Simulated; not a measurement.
# Eu2B2N2, PBE: a self-consistent calculation at fixed positions

Program: an electronic-structure code (development build), plane waves with its own PAW datasets. The cell is a known structure type with other elements put in, then strained and with its atoms displaced. It was generated, and needn't be a real material.

## Input

Lengths are in Å, energies in eV and positions fractional. Keys for the starting density, mixing and convergence are left out.

```yaml
crystal:
  lattice:
    - [3.854861, -0.061012, 0.033494]
    - [2.02807, -6.423779, -0.07796]
    - [-0.031067, -0.053256, -3.469722]
  atoms:
    - { symbol: Eu, position: [0.121831, 0.704531, 0.738852] }
    - { symbol: Eu, position: [0.900974, 0.276753, 0.271203] }
    - { symbol: B, position: [0.4413, 0.074334, 0.738626] }
    - { symbol: B, position: [0.499519, 0.928843, 0.246785] }
    - { symbol: "N", position: [0.329826, 0.324789, 0.73228] }
    - { symbol: "N", position: [0.61976, 0.673222, 0.265934] }
kpoints:
  mp_grid: { grid: [5, 3, 5], shift: [0.5, 0.0, 0.5] }
magnetization:
  spin_polarized: false
scf:
  occupations: { method: fermi_dirac }
  lower_state_search: "off"
hamiltonian:
  pseudopotentials: { kind: paw }
  xc: pbe
basis:
  ecutwfc: 420
```

## Result

- Free energy: -18605.3635 eV per cell, -3100.8939 eV per atom (its zero depends on the PAW datasets)
- Energy extrapolated to zero smearing: -18604.6217 eV per cell
- Valence electrons: 50
- k-points at the start of the run: 38
- Spin: not polarised

Electrons near each atom are the smooth valence density's integral over a sphere (radii in Å: Eu 1.40, B 1.15, N 1.02). The spheres may overlap, only waves up to 11 Å⁻¹ are summed, and the values aren't ionic charges.

| Atom | Electrons |
|---|---|
| Eu 1 | 14.76 |
| Eu 2 | 14.80 |
| B 3 | 2.98 |
| B 4 | 2.91 |
| N 5 | 4.87 |
| N 6 | 4.82 |

Long-wave Fourier components of the smooth valence density, as its integral over the cell times exp(-iG·r), in electrons:

| h k l | d, Å | Re | Im |
|---|---|---|---|
| 0 1 0 | 6.389 | -6.27 | -0.46 |
| 1 1 0 | 3.722 | 3.57 | -1.31 |
| 1 0 0 | 3.657 | 9.14 | -2.67 |
| 0 0 1 | 3.468 | -3.11 | 0.07 |
| 0 2 0 | 3.194 | -20.2 | -2.25 |
| 0 1 1 | 3.088 | -11.0 | -0.39 |
| 0 1 -1 | 3.010 | 12.2 | 1.80 |
| 1 2 0 | 2.904 | -13.4 | -0.01 |
| 1 -1 0 | 2.813 | -9.74 | 2.46 |
| 1 0 -1 | 2.550 | -16.1 | -0.22 |
| 1 1 -1 | 2.549 | 19.8 | 1.24 |
| 1 1 1 | 2.526 | -20.4 | -0.29 |
| 1 0 1 | 2.484 | 13.9 | -0.01 |
| 0 2 1 | 2.386 | 5.04 | 0.64 |

This state isn't known to be the ground state.
